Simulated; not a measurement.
# Cd2Au2S4Cs2, LDA: a self-consistent calculation at fixed positions

Program: an electronic-structure code (development build), plane waves with its own PAW datasets. The cell is strained, with displaced atoms. It was generated, and needn't be a real material.

## Input

Lengths are in Å, energies in eV and positions fractional. Keys for the starting density, mixing and convergence are left out.

```yaml
crystal:
  lattice:
    - [6.597179, -0.045593, 0.007925]
    - [3.347259, -7.223608, 0.13328]
    - [-0.007267, 0.111089, -6.296531]
  atoms:
    - { symbol: Cd, position: [0.733801, 0.017923, 0.517236] }
    - { symbol: Cd, position: [0.249143, 0.998076, 0.510027] }
    - { symbol: Au, position: [0.483884, 0.006223, 0.004832] }
    - { symbol: Au, position: [0.997505, 0.010601, 0.014551] }
    - { symbol: S, position: [0.60927, 0.785334, 0.693992] }
    - { symbol: S, position: [0.897417, 0.224951, 0.714897] }
    - { symbol: S, position: [0.39006, 0.220499, 0.317437] }
    - { symbol: S, position: [0.106074, 0.775465, 0.276992] }
    - { symbol: Cs, position: [0.250978, 0.500069, 0.762335] }
    - { symbol: Cs, position: [0.747154, 0.500493, 0.231185] }
kpoints:
  mp_grid: { grid: [3, 3, 3], shift: [0.0, 0.0, 0.0] }
magnetization:
  spin_polarized: false
scf:
  occupations: { method: fermi_dirac }
  lower_state_search: "off"
hamiltonian:
  pseudopotentials: { kind: paw }
  xc: lda
basis:
  ecutwfc: 420
```

## Result

- Free energy: -56459.7371 eV per cell, -5645.9737 eV per atom (its zero depends on the PAW datasets)
- Energy extrapolated to zero smearing: -56459.7371 eV per cell
- Valence electrons: 120
- k-points at the start of the run: 14
- Spin: not polarised

Electrons near each atom are the smooth valence density's integral over a sphere (radii in Å: Cd 1.40, Au 1.40, S 1.32, Cs 1.40). The spheres may overlap, only waves up to 11 Å⁻¹ are summed, and the values aren't ionic charges.

| Atom | Electrons |
|---|---|
| Cd 1 | 18.72 |
| Cd 2 | 18.71 |
| Au 3 | 17.75 |
| Au 4 | 17.78 |
| S 5 | 5.24 |
| S 6 | 5.24 |
| S 7 | 5.26 |
| S 8 | 5.21 |
| Cs 9 | 6.66 |
| Cs 10 | 6.66 |

Long-wave Fourier components of the smooth valence density, as its integral over the cell times exp(-iG·r), in electrons:

| h k l | d, Å | Re | Im |
|---|---|---|---|
| 0 1 0 | 7.197 | 60.9 | -3.68 |
| 0 0 1 | 6.293 | -6.56 | 1.10 |
| 1 1 0 | 6.028 | 0.15 | -1.84 |
| 1 0 0 | 5.966 | -1.57 | -1.62 |
| 0 1 -1 | 4.823 | -4.96 | -0.55 |
| 0 1 1 | 4.656 | -3.64 | 1.64 |
| 1 1 -1 | 4.390 | 1.41 | -0.69 |
| 1 0 1 | 4.358 | 2.30 | -1.95 |
| 1 1 1 | 4.317 | 0.19 | -3.05 |
| 1 0 -1 | 4.302 | 3.11 | 0.25 |
| 1 2 0 | 3.905 | 1.39 | -2.14 |
| 1 -1 0 | 3.855 | -3.26 | -1.05 |
| 0 2 0 | 3.599 | 51.4 | -5.59 |
| 1 2 -1 | 3.364 | -19.4 | -0.79 |

This state isn't known to be the ground state.
